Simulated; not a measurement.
# SH2, PBE: a self-consistent calculation at fixed positions

Program: an electronic-structure code (development build), plane waves with its own PAW datasets. The system is an isolated atom, molecule or cluster in a periodic box.

## Input

Lengths are in Å, energies in eV and positions fractional. Keys for the starting density, mixing and convergence are left out.

```yaml
crystal:
  lattice:
    - [13.013286, 0.0, 0.0]
    - [0.0, 12.454365, 0.0]
    - [0.0, 0.0, 13.935944]
  atoms:
    - { symbol: S, position: [0.539292608, 0.510165278, 0.504590996] }
    - { symbol: H, position: [0.47167956, 0.481382804, 0.430205308] }
    - { symbol: H, position: [0.460707392, 0.518617196, 0.569794692] }
kpoints:
  mp_grid: { grid: [1, 1, 1], shift: [0.0, 0.0, 0.0] }
magnetization:
  spin_polarized: false
scf:
  occupations: { method: fermi_dirac }
  lower_state_search: "off"
hamiltonian:
  pseudopotentials: { kind: paw }
  xc: pbe
basis:
  ecutwfc: 420
```

## Result

- Free energy: -934.0547 eV per cell, -311.3516 eV per atom (its zero depends on the PAW datasets)
- Energy extrapolated to zero smearing: -934.0547 eV per cell
- Valence electrons: 8
- k-points at the start of the run: 1
- Spin: not polarised

Electrons near each atom are the smooth valence density's integral over a sphere (radii in Å: S 1.32, H 0.66). The spheres may overlap, only waves up to 11 Å⁻¹ are summed, and the values aren't ionic charges.

| Atom | Electrons |
|---|---|
| S 1 | 5.53 |
| H 2 | 0.70 |
| H 3 | 0.73 |

Long-wave Fourier components of the smooth valence density, as its integral over the cell times exp(-iG·r), in electrons:

| h k l | d, Å | Re | Im |
|---|---|---|---|
| 0 0 1 | 13.936 | -7.57 | 0.17 |
| 1 0 0 | 13.013 | -7.46 | 1.08 |
| 0 1 0 | 12.454 | -7.58 | 0.37 |
| 1 0 1 | 9.511 | 7.04 | -1.21 |
| 1 0 -1 | 9.511 | 7.07 | -0.91 |
| 0 1 1 | 9.286 | 7.10 | -0.52 |
| 0 1 -1 | 9.286 | 7.23 | -0.20 |
| 1 1 0 | 8.998 | 7.00 | -1.35 |
| 1 -1 0 | 8.998 | 7.14 | -0.66 |
| 1 1 1 | 7.559 | -6.54 | 1.49 |
| 1 1 -1 | 7.559 | -6.70 | 1.16 |
| 1 -1 1 | 7.559 | -6.79 | 0.78 |
| 1 -1 -1 | 7.559 | -6.71 | 0.53 |
| 0 0 2 | 6.968 | 6.40 | -0.30 |

This state isn't known to be the ground state.
